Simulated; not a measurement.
# Eu3Ga8, PBE: a self-consistent calculation at fixed positions

Program: an electronic-structure code (development build), plane waves with its own PAW datasets. The cell is strained, with displaced atoms. It was generated, and needn't be a real material.

## Input

Lengths are in Å, energies in eV and positions fractional. Keys for the starting density, mixing and convergence are left out.

```yaml
crystal:
  lattice:
    - [-0.015739, 4.29281, -0.014111]
    - [4.386563, -0.015857, -0.019213]
    - [2.241749, 2.180165, -12.760645]
  atoms:
    - { symbol: Eu, position: [0.99117, 0.994511, 0.999724] }
    - { symbol: Ga, position: [0.107618, 0.601815, 0.806873] }
    - { symbol: Ga, position: [0.890045, 0.401414, 0.197543] }
    - { symbol: Ga, position: [0.252819, 0.25625, 0.494654] }
    - { symbol: Ga, position: [0.763227, 0.741461, 0.507183] }
    - { symbol: Ga, position: [0.203764, 0.702478, 0.608841] }
    - { symbol: Ga, position: [0.776438, 0.311287, 0.388101] }
    - { symbol: Ga, position: [0.449392, 0.425071, 0.105553] }
    - { symbol: Ga, position: [0.529674, 0.545738, 0.903403] }
    - { symbol: Eu, position: [0.347949, 0.842726, 0.302359] }
    - { symbol: Eu, position: [0.651297, 0.13902, 0.707784] }
kpoints:
  mp_grid: { grid: [4, 4, 2], shift: [0.0, 0.5, 0.0] }
magnetization:
  spin_polarized: false
scf:
  occupations: { method: fermi_dirac }
  lower_state_search: "off"
hamiltonian:
  pseudopotentials: { kind: paw }
  xc: pbe
basis:
  ecutwfc: 420
```

## Result

- Free energy: -56549.2322 eV per cell, -5140.8393 eV per atom (its zero depends on the PAW datasets)
- Energy extrapolated to zero smearing: -56547.8917 eV per cell
- Valence electrons: 155
- k-points at the start of the run: 16
- Spin: not polarised

Electrons near each atom are the smooth valence density's integral over a sphere (radii in Å: Eu 1.40, Ga 1.40). The spheres may overlap, only waves up to 11 Å⁻¹ are summed, and the values aren't ionic charges.

| Atom | Electrons |
|---|---|
| Eu 1 | 14.67 |
| Ga 2 | 12.16 |
| Ga 3 | 12.19 |
| Ga 4 | 12.13 |
| Ga 5 | 12.14 |
| Ga 6 | 12.25 |
| Ga 7 | 12.26 |
| Ga 8 | 12.15 |
| Ga 9 | 12.15 |
| Eu 10 | 14.73 |
| Eu 11 | 14.69 |

Long-wave Fourier components of the smooth valence density, as its integral over the cell times exp(-iG·r), in electrons:

| h k l | d, Å | Re | Im |
|---|---|---|---|
| 0 0 1 | 12.743 | -9.07 | -0.40 |
| 0 0 2 | 6.372 | 6.98 | 1.53 |
| 0 1 1 | 4.329 | -18.4 | 0.18 |
| 0 1 0 | 4.316 | -18.0 | -0.05 |
| 0 0 3 | 4.248 | -4.59 | 0.25 |
| 1 0 1 | 4.238 | 3.76 | 1.06 |
| 1 0 0 | 4.229 | -0.56 | -0.33 |
| 0 1 2 | 3.912 | 0.31 | -0.50 |
| 0 1 -1 | 3.884 | 4.23 | -3.79 |
| 1 0 2 | 3.842 | 1.87 | -2.35 |
| 1 0 -1 | 3.821 | -2.48 | -0.86 |
| 0 1 3 | 3.339 | 7.54 | -0.26 |
| 0 1 -2 | 3.310 | 8.76 | 1.90 |
| 1 0 3 | 3.294 | 9.65 | 3.00 |

This state isn't known to be the ground state.
